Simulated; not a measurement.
# I3PbGe, r2SCAN: a self-consistent calculation at fixed positions

Program: an electronic-structure code (development build), plane waves with its own PAW datasets. The cell is a known structure type with other elements put in, at an estimated volume. It was generated, and needn't be a real material.

## Input

Lengths are in Å, energies in eV and positions fractional. Keys for the starting density, mixing and convergence are left out.

```yaml
crystal:
  lattice:
    - [4.117436, 2.377198, 3.484416]
    - [-4.117436, 2.377198, 3.484416]
    - [0.0, -4.754406, 3.484416]
  atoms:
    - { symbol: I, position: [0.50693, 0.99874, 0.50693] }
    - { symbol: I, position: [0.50693, 0.50693, 0.99874] }
    - { symbol: I, position: [0.99874, 0.50693, 0.50693] }
    - { symbol: Pb, position: [0.01, 0.01, 0.01] }
    - { symbol: Ge, position: [0.53943, 0.53943, 0.53943] }
kpoints:
  mp_grid: { grid: [3, 3, 3], shift: [0.0, 0.0, 0.0] }
magnetization:
  spin_polarized: false
scf:
  occupations: { method: tetrahedron }
  lower_state_search: "off"
hamiltonian:
  pseudopotentials: { kind: paw }
  xc: r2scan
basis:
  ecutwfc: 500
```

## Result

- Free energy: -38807.9962 eV per cell, -7761.5992 eV per atom (its zero depends on the PAW datasets)
- Valence electrons: 79
- k-points at the start of the run: 6
- Spin: not polarised

Electrons near each atom are the smooth valence density's integral over a sphere (radii in Å: I 1.40, Pb 1.40, Ge 1.40). The spheres may overlap, only waves up to 11 Å⁻¹ are summed, and the values aren't ionic charges.

| Atom | Electrons |
|---|---|
| I 1 | 15.07 |
| I 2 | 15.07 |
| I 3 | 15.07 |
| Pb 4 | 11.70 |
| Ge 5 | 12.65 |

Long-wave Fourier components of the smooth valence density, as its integral over the cell times exp(-iG·r), in electrons:

| h k l | d, Å | Re | Im |
|---|---|---|---|
| 0 0 1 | 5.891 | -15.2 | 3.68 |
| 0 1 0 | 5.891 | -15.2 | 3.68 |
| 1 0 0 | 5.891 | -15.2 | 3.68 |
| 0 1 1 | 4.216 | 6.57 | -6.71 |
| 1 0 1 | 4.216 | 6.57 | -6.71 |
| 1 1 0 | 4.216 | 6.57 | -6.71 |
| 0 1 -1 | 4.117 | 7.98 | 0.00 |
| 1 0 -1 | 4.117 | 7.98 | 0.00 |
| 1 -1 0 | 4.117 | 7.98 | 0.00 |
| 1 1 1 | 3.484 | 34.6 | 2.71 |
| 1 -1 1 | 3.375 | 31.6 | 1.10 |
| 1 -1 -1 | 3.375 | 31.6 | -1.10 |
| 1 1 -1 | 3.375 | 31.6 | 1.10 |
| 0 0 2 | 2.946 | 45.3 | -6.95 |

This state isn't known to be the ground state.
